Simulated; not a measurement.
# F5BeRb, r2SCAN: a self-consistent calculation at fixed positions

Program: an electronic-structure code (development build), plane waves with its own PAW datasets. The cell is a crystal's, with a point defect. It was generated, and needn't be a real material.

## Input

Lengths are in Å, energies in eV and positions fractional. Keys for the starting density, mixing and convergence are left out.

```yaml
crystal:
  lattice:
    - [4.113562, 2.38646, -0.092688]
    - [4.067429, -2.2437, -0.102527]
    - [0.258573, -0.043727, -6.185607]
  atoms:
    - { symbol: F, position: [0.319902, 0.311159, 0.200104] }
    - { symbol: F, position: [0.577057, 0.920975, 0.494217] }
    - { symbol: Be, position: [0.711552, 0.59818, 0.594847] }
    - { symbol: F, position: [0.679321, 0.665351, 0.820314] }
    - { symbol: F, position: [0.036893, 0.369247, 0.537796] }
    - { symbol: F, position: [0.448511, 0.50506, 0.525808] }
    - { symbol: Rb, position: [0.992909, 0.009377, 0.99968] }
kpoints:
  mp_grid: { grid: [5, 5, 3], shift: [0.5, 0.0, 0.0] }
magnetization:
  spin_polarized: false
scf:
  occupations: { method: fermi_dirac }
  lower_state_search: "off"
hamiltonian:
  pseudopotentials: { kind: paw }
  xc: r2scan
total_charge: 1
basis:
  ecutwfc: 500
```

## Result

- Free energy: -7416.5039 eV per cell, -1059.5006 eV per atom (its zero depends on the PAW datasets)
- Energy extrapolated to zero smearing: -7416.2653 eV per cell
- Valence electrons: 45
- k-points at the start of the run: 38
- Spin: not polarised

Electrons near each atom are the smooth valence density's integral over a sphere (radii in Å: F 0.96, Be 1.31, Rb 1.40). The spheres may overlap, only waves up to 11 Å⁻¹ are summed, and the values aren't ionic charges.

| Atom | Electrons |
|---|---|
| F 1 | 6.31 |
| F 2 | 6.56 |
| Be 3 | 8.03 |
| F 4 | 6.65 |
| F 5 | 6.60 |
| F 6 | 6.47 |
| Rb 7 | 7.41 |

Long-wave Fourier components of the smooth valence density, as its integral over the cell times exp(-iG·r), in electrons:

| h k l | d, Å | Re | Im |
|---|---|---|---|
| 0 0 1 | 6.178 | -8.58 | 2.85 |
| 1 1 0 | 4.082 | -7.48 | -3.26 |
| 1 0 0 | 4.076 | -4.90 | 0.66 |
| 0 1 0 | 3.979 | -5.26 | -1.48 |
| 1 1 1 | 3.514 | 16.8 | 1.79 |
| 1 0 1 | 3.439 | -1.10 | 1.35 |
| 0 1 1 | 3.409 | -0.87 | -1.86 |
| 1 0 -1 | 3.366 | 17.2 | 0.18 |
| 1 1 -1 | 3.307 | -1.74 | 0.64 |
| 0 1 -1 | 3.284 | 16.0 | 3.97 |
| 0 0 2 | 3.089 | 12.1 | -3.24 |
| 1 1 2 | 2.545 | 7.63 | -1.61 |
| 1 0 2 | 2.490 | -5.01 | -0.54 |
| 0 1 2 | 2.490 | -4.52 | 2.82 |

This state isn't known to be the ground state.
